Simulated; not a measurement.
# F8Zn2Sr2, r2SCAN: a self-consistent calculation at fixed positions

Program: an electronic-structure code (development build), plane waves with its own PAW datasets. The cell is strained, with displaced atoms. It was generated, and needn't be a real material.

## Input

Lengths are in Å, energies in eV and positions fractional. Keys for the starting density, mixing and convergence are left out.

```yaml
crystal:
  lattice:
    - [-0.020519, 5.346448, 0.03873]
    - [5.325765, -0.020519, -0.023217]
    - [2.677461, 2.62153, -5.667573]
  atoms:
    - { symbol: F, position: [0.225043, 0.321249, 0.840526] }
    - { symbol: F, position: [0.070258, 0.181629, 0.341504] }
    - { symbol: F, position: [0.940634, 0.838585, 0.83573] }
    - { symbol: F, position: [0.597934, 0.48359, 0.33648] }
    - { symbol: F, position: [0.523809, 0.925188, 0.666875] }
    - { symbol: F, position: [0.681446, 0.070212, 0.166493] }
    - { symbol: F, position: [0.817464, 0.411218, 0.665658] }
    - { symbol: F, position: [0.153349, 0.773275, 0.163373] }
    - { symbol: Zn, position: [0.002069, 0.999192, 0.995689] }
    - { symbol: Zn, position: [0.749373, 0.257429, 0.497749] }
    - { symbol: Sr, position: [0.496315, 0.501963, 0.002013] }
    - { symbol: Sr, position: [0.24724, 0.748306, 0.500121] }
kpoints:
  mp_grid: { grid: [4, 4, 3], shift: [0.5, 0.0, 0.5] }
magnetization:
  spin_polarized: false
scf:
  occupations: { method: methfessel_paxton, width: 0.2093 }
  lower_state_search: "off"
hamiltonian:
  pseudopotentials: { kind: paw }
  xc: r2scan
basis:
  ecutwfc: 500
```

## Result

- Free energy: -20255.4015 eV per cell, -1687.9501 eV per atom (its zero depends on the PAW datasets)
- Energy extrapolated to zero smearing: -20255.4015 eV per cell
- Valence electrons: 100
- k-points at the start of the run: 24
- Spin: not polarised

Electrons near each atom are the smooth valence density's integral over a sphere (radii in Å: F 0.96, Zn 1.40, Sr 1.40). The spheres may overlap, only waves up to 11 Å⁻¹ are summed, and the values aren't ionic charges.

| Atom | Electrons |
|---|---|
| F 1 | 6.82 |
| F 2 | 6.81 |
| F 3 | 6.83 |
| F 4 | 6.84 |
| F 5 | 6.80 |
| F 6 | 6.79 |
| F 7 | 6.81 |
| F 8 | 6.83 |
| Zn 9 | 13.38 |
| Zn 10 | 13.26 |
| Sr 11 | 8.05 |
| Sr 12 | 8.06 |

Long-wave Fourier components of the smooth valence density, as the integral over the cell of the density times exp(-iG·r), in electrons:

| h k l | d, Å | Re | Im |
|---|---|---|---|
| 0 0 1 | 5.675 | 0.03 | 0.14 |
| 1 0 0 | 4.864 | 8.08 | 7.21 |
| 0 1 1 | 4.837 | 7.12 | 7.23 |
| 1 0 1 | 4.809 | 7.65 | -7.42 |
| 0 1 0 | 4.805 | 6.55 | -6.73 |
| 1 -1 0 | 3.787 | 0.01 | -0.82 |
| 1 1 1 | 3.759 | 0.25 | 0.13 |
| 1 -1 -1 | 3.174 | 28.1 | 0.14 |
| 1 1 0 | 3.139 | 28.0 | -0.70 |
| 1 1 2 | 3.128 | 28.4 | 0.00 |
| 1 -1 1 | 3.127 | 27.3 | 0.24 |
| 1 0 -1 | 3.109 | 9.37 | -10.7 |
| 0 1 2 | 3.097 | 9.66 | -9.70 |
| 0 1 -1 | 3.072 | 10.5 | 9.73 |

This state isn't known to be the ground state.
